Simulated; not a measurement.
# Al6Zr2, a composed functional: a self-consistent calculation at fixed positions

Program: an electronic-structure code (development build), plane waves with its own PAW datasets. The cell is a crystal's, with a point defect. It was generated, and needn't be a real material.

## Input

Lengths are in Å, energies in eV and positions fractional. Keys for the starting density, mixing and convergence are left out.

```yaml
crystal:
  lattice:
    - [0.030763, 3.92383, -0.034232]
    - [4.1664, 0.030763, 0.001673]
    - [2.094966, 2.051275, -8.30917]
  atoms:
    - { symbol: Al, position: [0.75806, 0.232239, 0.490891] }
    - { symbol: Al, position: [0.25462, 0.695922, 0.494229] }
    - { symbol: Al, position: [0.168702, 0.124543, 0.738949] }
    - { symbol: Zr, position: [0.907655, 0.869208, 0.220016] }
    - { symbol: Al, position: [0.525008, 0.938236, 0.992064] }
    - { symbol: Al, position: [0.041773, 0.508819, 0.978615] }
    - { symbol: Al, position: [0.363236, 0.375921, 0.271239] }
    - { symbol: Zr, position: [0.669159, 0.662182, 0.724653] }
kpoints:
  mp_grid: { grid: [5, 5, 2], shift: [0.5, 0.5, 0.0] }
magnetization:
  spin_polarized: false
scf:
  occupations: { method: fermi_dirac, width: 0.0164 }
  lower_state_search: "off"
hamiltonian:
  pseudopotentials: { kind: paw }
  xc: { exchange: r2scan, correlation: pbesol }
basis:
  ecutwfc: 500
```

## Result

- Free energy: -11660.8968 eV per cell, -1457.6121 eV per atom (its zero depends on the PAW datasets)
- Energy extrapolated to zero smearing: -11660.8965 eV per cell
- Valence electrons: 42
- k-points at the start of the run: 26
- Spin: not polarised

Electrons near each atom are the smooth valence density's integral over a sphere (radii in Å: Al 1.40, Zr 1.40). The spheres may overlap, only waves up to 11 Å⁻¹ are summed, and the values aren't ionic charges.

| Atom | Electrons |
|---|---|
| Al 1 | 2.31 |
| Al 2 | 2.32 |
| Al 3 | 2.25 |
| Zr 4 | 10.18 |
| Al 5 | 2.30 |
| Al 6 | 2.24 |
| Al 7 | 2.29 |
| Zr 8 | 10.29 |

Long-wave Fourier components of the smooth valence density, as its integral over the cell times exp(-iG·r), in electrons:

| h k l | d, Å | Re | Im |
|---|---|---|---|
| 0 0 1 | 8.292 | -0.17 | 0.31 |
| 0 0 2 | 4.146 | -12.6 | -4.66 |
| 0 1 0 | 4.042 | 0.85 | 11.4 |
| 0 1 1 | 4.040 | 0.87 | -6.88 |
| 1 0 1 | 3.833 | -0.55 | -8.76 |
| 1 0 0 | 3.803 | 2.45 | 8.85 |
| 0 1 -1 | 3.329 | 2.47 | 7.38 |
| 0 1 2 | 3.325 | 2.53 | -9.54 |
| 1 0 2 | 3.226 | 1.21 | -8.61 |
| 1 0 -1 | 3.173 | 3.44 | 7.23 |
| 1 1 1 | 2.878 | 10.0 | -2.24 |
| 1 -1 0 | 2.835 | 10.1 | -1.10 |
| 0 0 3 | 2.764 | -0.15 | -0.15 |
| 1 1 2 | 2.729 | 2.10 | 0.15 |

This state isn't known to be the ground state.
